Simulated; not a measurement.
# Cu2Se4Sn, RPBE with spin-orbit coupling: a self-consistent calculation at fixed positions

Program: an electronic-structure code (development build), plane waves with its own PAW datasets. The cell is a known structure type with other elements put in, then strained and with its atoms displaced. It was generated, and needn't be a real material.

## Input

Lengths are in Å, energies in eV and positions fractional. Keys for the starting density, mixing and convergence are left out.

```yaml
crystal:
  lattice:
    - [-0.078073, 5.352683, -0.063234]
    - [5.296602, -0.078073, 0.050608]
    - [2.558643, 2.700556, -5.520367]
  atoms:
    - { symbol: Cu, position: [0.496467, 0.507545, 0.99709], spin: 1, spin_axis: [0.38436, 0.40568, -0.82927] }
    - { symbol: Cu, position: [0.245883, 0.752126, 0.506348], spin: 1, spin_axis: [0.38436, 0.40568, -0.82927] }
    - { symbol: Se, position: [0.875057, 0.326907, 0.774549] }
    - { symbol: Se, position: [0.707934, 0.682105, 0.208992] }
    - { symbol: Se, position: [0.332156, 0.91312, 0.787163] }
    - { symbol: Se, position: [0.089479, 0.120789, 0.22109] }
    - { symbol: Sn, position: [0.748082, 0.263423, 0.499857] }
kpoints:
  mp_grid: { grid: [4, 4, 3], shift: [0.0, 0.0, 0.5] }
magnetization:
  noncollinear: true
  spin_orbit: true
scf:
  occupations: { method: fermi_dirac }
hamiltonian:
  pseudopotentials: { kind: paw_fr }
  xc: rpbe
total_charge: 1
basis:
  ecutwfc: 420
```

## Result

- Free energy: -41206.0854 eV per cell, -5886.5836 eV per atom (its zero depends on the PAW datasets)
- Energy extrapolated to zero smearing: -41205.9882 eV per cell
- Valence electrons: 115
- k-points at the start of the run: 48
- Spin: spinor wavefunctions, with every site's spin moment under 0.01 μB

Electrons near each atom are the smooth valence density's integral over a sphere (radii in Å: Cu 1.40, Se 1.40, Sn 1.40). The spheres may overlap, only waves up to 11 Å⁻¹ are summed, and the values aren't ionic charges.

| Atom | Electrons |
|---|---|
| Cu 1 | 18.38 |
| Cu 2 | 18.28 |
| Se 3 | 15.09 |
| Se 4 | 14.96 |
| Se 5 | 15.01 |
| Se 6 | 15.01 |
| Sn 7 | 12.68 |

Long-wave Fourier components of the smooth valence density, as its integral over the cell times exp(-iG·r), in electrons:

| h k l | d, Å | Re | Im |
|---|---|---|---|
| 0 0 1 | 5.512 | 0.02 | 1.18 |
| 1 0 1 | 4.857 | -7.88 | 1.21 |
| 0 1 0 | 4.807 | -8.06 | 4.89 |
| 1 0 0 | 4.771 | -5.77 | -2.76 |
| 0 1 1 | 4.739 | -7.05 | -3.54 |
| 1 -1 0 | 3.819 | -7.91 | -2.36 |
| 1 1 1 | 3.710 | -6.41 | 2.34 |
| 1 -1 1 | 3.183 | 41.5 | -40.5 |
| 1 -1 -1 | 3.097 | 36.1 | 43.0 |
| 1 1 2 | 3.082 | 39.9 | 39.0 |
| 1 1 0 | 3.073 | 35.4 | -40.1 |
| 1 0 2 | 3.062 | -19.2 | -11.8 |
| 0 1 -1 | 3.045 | -18.1 | -5.15 |
| 1 0 -1 | 2.997 | -20.5 | 10.9 |

This state isn't known to be the ground state.
